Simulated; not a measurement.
# TlRb2P6Bi, HSE06: a self-consistent calculation at fixed positions

Program: an electronic-structure code (development build), plane waves with its own PAW datasets. The cell is a known structure type with other elements put in, then strained and with its atoms displaced. It was generated, and needn't be a real material.

## Input

Lengths are in Å, energies in eV and positions fractional. Keys for the starting density, mixing and convergence are left out.

```yaml
crystal:
  lattice:
    - [0.123683, 5.383071, 5.508181]
    - [5.383586, 0.23541, 5.396454]
    - [5.412287, 5.300044, 0.206709]
  atoms:
    - { symbol: Tl, position: [0.502523, 0.474221, 0.523928] }
    - { symbol: Rb, position: [0.274127, 0.2196, 0.26228] }
    - { symbol: Rb, position: [0.716342, 0.753796, 0.774808] }
    - { symbol: P, position: [0.776969, 0.229348, 0.213701] }
    - { symbol: P, position: [0.25203, 0.765411, 0.205429] }
    - { symbol: P, position: [0.216262, 0.790945, 0.768461] }
    - { symbol: P, position: [0.753417, 0.260898, 0.764975] }
    - { symbol: P, position: [0.204758, 0.24804, 0.776426] }
    - { symbol: P, position: [0.78884, 0.750596, 0.24529] }
    - { symbol: Bi, position: [0.999638, 0.010542, 0.01386] }
kpoints:
  mp_grid: { grid: [2, 2, 2], shift: [0, 0, 0] }
magnetization:
  spin_polarized: false
scf:
  occupations: { method: fermi_dirac }
hamiltonian:
  pseudopotentials: { kind: paw }
  xc: hse06
basis:
  ecutwfc: 420
```

## Result

The hybrid ran on the mesh above. Its free energy and density were then corrected to a 3×3×3 mesh, by adding the change that a PBE run showed between the two meshes.

- Free energy: -34912.1165 eV per cell, -3491.2117 eV per atom (its zero depends on the PAW datasets)
- Valence electrons: 76
- k-points at the start of the run: 8
- Spin: not polarised

Electrons near each atom are the smooth valence density's integral over a sphere (radii in Å: Tl 1.40, Rb 1.40, P 1.39, Bi 1.40). The spheres may overlap, only waves up to 11 Å⁻¹ are summed, and the values aren't ionic charges.

| Atom | Electrons |
|---|---|
| Tl 1 | 11.24 |
| Rb 2 | 7.46 |
| Rb 3 | 7.46 |
| P 4 | 4.42 |
| P 5 | 4.28 |
| P 6 | 4.11 |
| P 7 | 4.16 |
| P 8 | 4.27 |
| P 9 | 4.09 |
| Bi 10 | 13.48 |

Long-wave Fourier components of the smooth valence density, as its integral over the cell times exp(-iG·r), in electrons:

| h k l | d, Å | Re | Im |
|---|---|---|---|
| 1 1 1 | 6.340 | 6.18 | -1.92 |
| 1 0 0 | 6.147 | 2.62 | 0.21 |
| 0 0 1 | 6.019 | 5.83 | 0.61 |
| 0 1 0 | 5.973 | 4.85 | -2.54 |
| 1 1 0 | 5.341 | 16.0 | -2.01 |
| 0 1 1 | 5.334 | 16.2 | -1.58 |
| 1 0 1 | 5.215 | 15.6 | -1.87 |
| 2 1 1 | 3.848 | 24.0 | -0.92 |
| 1 2 1 | 3.806 | 23.6 | 0.08 |
| 1 1 2 | 3.782 | 23.7 | -6.23 |
| 1 0 -1 | 3.744 | 23.4 | 2.67 |
| 1 -1 0 | 3.678 | 22.7 | -1.99 |
| 0 1 -1 | 3.625 | 22.3 | 4.68 |
| 2 2 1 | 3.292 | -0.50 | -3.21 |

This state isn't known to be the ground state.
